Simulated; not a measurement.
# Ti4Br2B4, r2SCAN: a self-consistent calculation at fixed positions

Program: an electronic-structure code (development build), plane waves with its own PAW datasets. The cell is a known structure type with other elements put in, then strained and with its atoms displaced. It was generated, and needn't be a real material.

## Input

Lengths are in Å, energies in eV and positions fractional. Keys for the starting density, mixing and convergence are left out.

```yaml
crystal:
  lattice:
    - [6.142601, -0.037857, -0.01375]
    - [-0.037857, 6.419791, -0.061745]
    - [-0.007435, -0.033385, 3.408212]
  atoms:
    - { symbol: Ti, position: [0.189804, 0.646804, 0.483346] }
    - { symbol: Ti, position: [0.341711, 0.183798, 0.48971] }
    - { symbol: Ti, position: [0.793266, 0.326019, 0.543205] }
    - { symbol: Ti, position: [0.699768, 0.811217, 0.497581] }
    - { symbol: Br, position: [0.975688, 0.98241, 0.98397] }
    - { symbol: Br, position: [0.491199, 0.540349, 0.033794] }
    - { symbol: B, position: [0.407321, 0.906981, 0.9912] }
    - { symbol: B, position: [0.11731, 0.412439, 0.960231] }
    - { symbol: B, position: [0.592304, 0.139274, 0.023655] }
    - { symbol: B, position: [0.881454, 0.585257, 0.983167] }
kpoints:
  mp_grid: { grid: [3, 3, 5], shift: [0.0, 0.0, 0.0] }
magnetization:
  spin_polarized: false
scf:
  occupations: { method: fermi_dirac, width: 0.0331 }
  lower_state_search: "off"
hamiltonian:
  pseudopotentials: { kind: paw }
  xc: r2scan
basis:
  ecutwfc: 500
```

## Result

- Free energy: -16227.1081 eV per cell, -1622.7108 eV per atom (its zero depends on the PAW datasets)
- Energy extrapolated to zero smearing: -16227.0974 eV per cell
- Valence electrons: 74
- k-points at the start of the run: 23
- Spin: not polarised

Electrons near each atom are the smooth valence density's integral over a sphere (radii in Å: Ti 1.40, Br 1.40, B 1.15). The spheres may overlap, only waves up to 11 Å⁻¹ are summed, and the values aren't ionic charges.

| Atom | Electrons |
|---|---|
| Ti 1 | 10.97 |
| Ti 2 | 10.88 |
| Ti 3 | 10.90 |
| Ti 4 | 10.93 |
| Br 5 | 6.24 |
| Br 6 | 6.42 |
| B 7 | 2.70 |
| B 8 | 2.81 |
| B 9 | 2.83 |
| B 10 | 2.84 |

Long-wave Fourier components of the smooth valence density, as its integral over the cell times exp(-iG·r), in electrons:

| h k l | d, Å | Re | Im |
|---|---|---|---|
| 0 1 0 | 6.418 | -3.48 | 0.60 |
| 1 0 0 | 6.142 | -2.82 | 2.09 |
| 1 -1 0 | 4.465 | -2.54 | -0.30 |
| 1 1 0 | 4.411 | -3.45 | 4.25 |
| 0 0 1 | 3.408 | -18.3 | 0.75 |
| 0 2 0 | 3.209 | -9.70 | -2.35 |
| 2 0 0 | 3.071 | -13.7 | 2.32 |
| 0 1 -1 | 3.034 | -0.26 | 1.32 |
| 0 1 1 | 2.986 | 3.88 | 0.64 |
| 1 0 -1 | 2.986 | 4.20 | -2.51 |
| 1 0 1 | 2.974 | -1.16 | 1.30 |
| 1 -2 0 | 2.859 | 21.3 | -5.45 |
| 1 2 0 | 2.830 | -14.4 | -0.90 |
| 2 -1 0 | 2.784 | -10.1 | 3.59 |

This state isn't known to be the ground state.
